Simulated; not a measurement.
# SmSn3, PBE: a self-consistent calculation at fixed positions

Program: an electronic-structure code (development build), plane waves with its own PAW datasets. The cell is disordered. It was generated, and needn't be a real material.

## Input

Lengths are in Å, energies in eV and positions fractional. Keys for the starting density, mixing and convergence are left out.

```yaml
crystal:
  lattice:
    - [4.795355, 0.890927, 0.257474]
    - [0.17672, 5.216625, 0.027202]
    - [-0.061458, -0.27323, 4.398003]
  atoms:
    - { symbol: Sm, position: [0.357624, 0.304198, 0.189379] }
    - { symbol: Sn, position: [0.831137, 0.371651, 0.663005] }
    - { symbol: Sn, position: [0.14346, 0.862107, 0.774892] }
    - { symbol: Sn, position: [0.75039, 0.724943, 0.189468] }
kpoints:
  mp_grid: { grid: [4, 4, 4], shift: [0.5, 0.5, 0.0] }
magnetization:
  spin_polarized: false
scf:
  occupations: { method: fermi_dirac }
  lower_state_search: "off"
hamiltonian:
  pseudopotentials: { kind: paw }
  xc: pbe
basis:
  ecutwfc: 420
```

## Result

- Free energy: -26313.6334 eV per cell, -6578.4083 eV per atom (its zero depends on the PAW datasets)
- Energy extrapolated to zero smearing: -26313.2314 eV per cell
- Valence electrons: 58
- k-points at the start of the run: 32
- Spin: not polarised

Electrons near each atom are the smooth valence density's integral over a sphere (radii in Å: Sm 1.40, Sn 1.40). The spheres may overlap, only waves up to 11 Å⁻¹ are summed, and the values aren't ionic charges.

| Atom | Electrons |
|---|---|
| Sm 1 | 13.73 |
| Sn 2 | 12.38 |
| Sn 3 | 12.24 |
| Sn 4 | 12.36 |

Long-wave Fourier components of the smooth valence density, as its integral over the cell times exp(-iG·r), in electrons:

| h k l | d, Å | Re | Im |
|---|---|---|---|
| 0 1 0 | 5.086 | -6.44 | -0.15 |
| 1 0 0 | 4.765 | 4.60 | 2.55 |
| 0 0 1 | 4.396 | 4.36 | -1.08 |
| 1 1 0 | 3.931 | -2.65 | -2.20 |
| 0 1 -1 | 3.438 | 3.85 | -0.35 |
| 1 0 1 | 3.299 | -1.95 | 9.97 |
| 0 1 1 | 3.224 | 1.08 | 8.75 |
| 1 0 -1 | 3.167 | -5.05 | -18.4 |
| 1 -1 0 | 3.152 | 6.98 | -14.7 |
| 1 1 -1 | 2.954 | -17.0 | -15.3 |
| 1 1 1 | 2.907 | 7.70 | 27.2 |
| 1 -1 1 | 2.647 | 13.9 | -22.2 |
| 0 2 0 | 2.543 | -13.6 | 16.3 |
| 1 -1 -1 | 2.483 | 3.31 | 17.8 |

This state isn't known to be the ground state.
